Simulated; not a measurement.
# Hg3Sr3O6, r2SCAN: a self-consistent calculation at fixed positions

Program: an electronic-structure code (development build), plane waves with its own PAW datasets. The cell is a slab in vacuum. It was generated, and needn't be a real material.

## Input

Lengths are in Å, energies in eV and positions fractional. Keys for the starting density, mixing and convergence are left out.

```yaml
crystal:
  lattice:
    - [3.70263, 0.0, 0.0]
    - [1.790362, 3.225999, 0.0]
    - [0.0, 0.0, 33.26144311]
  atoms:
    - { symbol: Hg, position: [0.380358, 0.866002, 0.43633456] }
    - { symbol: Hg, position: [0.634016, 0.359941, 0.25555115] }
    - { symbol: Hg, position: [0.018456, 0.393355, 0.61828229] }
    - { symbol: Sr, position: [0.383401, 0.719953, 0.71070155] }
    - { symbol: Sr, position: [0.635719, 0.193733, 0.52674585] }
    - { symbol: Sr, position: [4.0e-05, 0.562273, 0.34546227] }
    - { symbol: O, position: [0.007731, 0.36873, 0.67332187] }
    - { symbol: O, position: [0.370701, 0.840497, 0.49232072] }
    - { symbol: O, position: [0.632348, 0.328468, 0.31040305] }
    - { symbol: O, position: [0.007322, 0.430214, 0.5626232] }
    - { symbol: O, position: [0.643763, 0.063551, 0.74444885] }
    - { symbol: O, position: [0.386854, 0.899814, 0.3795412] }
kpoints:
  mp_grid: { grid: [6, 6, 1], shift: [0.0, 0.0, 0.0] }
magnetization:
  spin_polarized: false
scf:
  occupations: { method: fermi_dirac, width: 0.0868 }
  lower_state_search: "off"
hamiltonian:
  pseudopotentials: { kind: paw }
  xc: r2scan
efield:
  axis: 3
  dipole_correction: true
  amplitude: 0.234
basis:
  ecutwfc: 500
```

## Result

- Free energy: -55560.6641 eV per cell, -4630.0553 eV per atom (its zero depends on the PAW datasets)
- Energy extrapolated to zero smearing: -55560.5644 eV per cell
- Valence electrons: 126
- k-points at the start of the run: 20
- Spin: not polarised

Electrons near each atom are the smooth valence density's integral over a sphere (radii in Å: Hg 1.40, Sr 1.40, O 0.95). The spheres may overlap, only waves up to 11 Å⁻¹ are summed, and the values aren't ionic charges.

| Atom | Electrons |
|---|---|
| Hg 1 | 19.13 |
| Hg 2 | 18.85 |
| Hg 3 | 19.27 |
| Sr 4 | 8.22 |
| Sr 5 | 8.26 |
| Sr 6 | 8.27 |
| O 7 | 5.78 |
| O 8 | 5.79 |
| O 9 | 5.81 |
| O 10 | 5.80 |
| O 11 | 5.46 |
| O 12 | 5.77 |

Long-wave Fourier components of the smooth valence density, as its integral over the cell times exp(-iG·r), in electrons:

| h k l | d, Å | Re | Im |
|---|---|---|---|
| 0 0 1 | 33.261 | -72.5 | -7.48 |
| 0 0 2 | 16.631 | -10.4 | -1.75 |
| 0 0 3 | 11.087 | 21.4 | 7.87 |
| 0 0 4 | 8.315 | 8.76 | 5.11 |
| 0 0 5 | 6.652 | -4.08 | -15.9 |
| 0 0 6 | 5.544 | -19.2 | 7.85 |
| 0 0 7 | 4.752 | 9.02 | 0.32 |
| 0 0 8 | 4.158 | 13.9 | 4.30 |
| 0 0 9 | 3.696 | -4.89 | -2.09 |
| 0 0 10 | 3.326 | -16.3 | -17.4 |
| 1 0 0 | 3.237 | -10.9 | -0.06 |
| 0 1 0 | 3.226 | -12.9 | -11.1 |
| 1 0 1 | 3.222 | 9.07 | 32.3 |
| 1 0 -1 | 3.222 | -6.09 | -11.0 |

This state isn't known to be the ground state.
